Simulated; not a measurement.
# GdBi2O4Cl, PBE +U: a self-consistent calculation at fixed positions

Program: an electronic-structure code (development build), plane waves with its own PAW datasets. The cell is a known structure type with other elements put in, at an estimated volume. It was generated, and needn't be a real material.

## Input

Lengths are in Å, energies in eV and positions fractional. Keys for the starting density, mixing and convergence are left out.

```yaml
crystal:
  lattice:
    - [3.865591, 0.0, 0.0]
    - [0.0, 3.865591, 0.0]
    - [0.0, 0.0, 8.890691]
  atoms:
    - { symbol: Gd, position: [0.0, 0.0, 0.0] }
    - { symbol: Bi, position: [0.5, 0.5, 0.7155] }
    - { symbol: Bi, position: [0.5, 0.5, 0.2845] }
    - { symbol: O, position: [0.5, 0.0, 0.836] }
    - { symbol: O, position: [0.0, 0.5, 0.836] }
    - { symbol: O, position: [0.5, 0.0, 0.164] }
    - { symbol: O, position: [0.0, 0.5, 0.164] }
    - { symbol: Cl, position: [0.0, 0.0, 0.5] }
kpoints:
  mp_grid: { grid: [5, 5, 2], shift: [0.0, 0.0, 0.0] }
magnetization:
  spin_polarized: true
scf:
  occupations: { method: fermi_dirac }
hamiltonian:
  pseudopotentials: { kind: paw }
  xc: pbe
  hubbard:
    projectors: all-electron-ortho-atomic
    sites: [{ species: Gd, l: f, u: 6.12, j: 0.74 }]
    double_counting: amf
basis:
  ecutwfc: 420
```

## Result

- Free energy: -37487.0256 eV per cell, -4685.8782 eV per atom (its zero depends on the PAW datasets)
- Energy extrapolated to zero smearing: -37487.0255 eV per cell
- Valence electrons: 79
- k-points at the start of the run: 26 (the crystal's symmetry wasn't imposed)
- Spin: collinear
- Total spin moment of the cell: about 1.0 μB

Electrons near each atom are the smooth valence density's integral over a sphere (radii in Å: Gd 1.40, Bi 1.40, O 0.95, Cl 1.28). The spheres may overlap, only waves up to 11 Å⁻¹ are summed, and the values aren't ionic charges. The spin moments are the program's own, from other spheres that don't overlap.

| Atom | Electrons | Spin moment, μB |
|---|---|---|
| Gd 1 | 15.71 | 0.97 |
| Bi 2 | 12.77 | 0.00 |
| Bi 3 | 12.77 | 0.00 |
| O 4 | 5.71 | 0.01 |
| O 5 | 5.71 | 0.01 |
| O 6 | 5.71 | 0.01 |
| O 7 | 5.71 | 0.01 |
| Cl 8 | 6.20 | 0.00 |

Eigenvalues of the Hubbard occupation matrices (spin up; spin down):

- Gd 1 4f: 0.00 0.00 0.01 1.00 1.00 1.00 1.00; 0.01 0.01 0.01 0.03 1.00 1.00 1.00

Long-wave Fourier components of the smooth valence density, as its integral over the cell times exp(-iG·r), in electrons:

| h k l | d, Å | Re | Im |
|---|---|---|---|
| 0 0 1 | 8.891 | 16.2 | 0.00 |
| 0 0 2 | 4.445 | -10.8 | 0.00 |
| 0 1 0 | 3.866 | -2.20 | 0.00 |
| 1 0 0 | 3.866 | -2.20 | 0.00 |
| 0 1 1 | 3.545 | 11.6 | 0.00 |
| 0 1 -1 | 3.545 | 11.6 | 0.00 |
| 1 0 1 | 3.545 | 11.6 | 0.00 |
| 1 0 -1 | 3.545 | 11.6 | 0.00 |
| 0 0 3 | 2.964 | -1.72 | 0.00 |
| 0 1 2 | 2.917 | 27.3 | 0.00 |
| 0 1 -2 | 2.917 | 27.3 | 0.00 |
| 1 0 2 | 2.917 | 27.3 | 0.00 |
| 1 0 -2 | 2.917 | 27.3 | 0.00 |
| 1 1 0 | 2.733 | 9.76 | 0.00 |

This state isn't known to be the ground state.
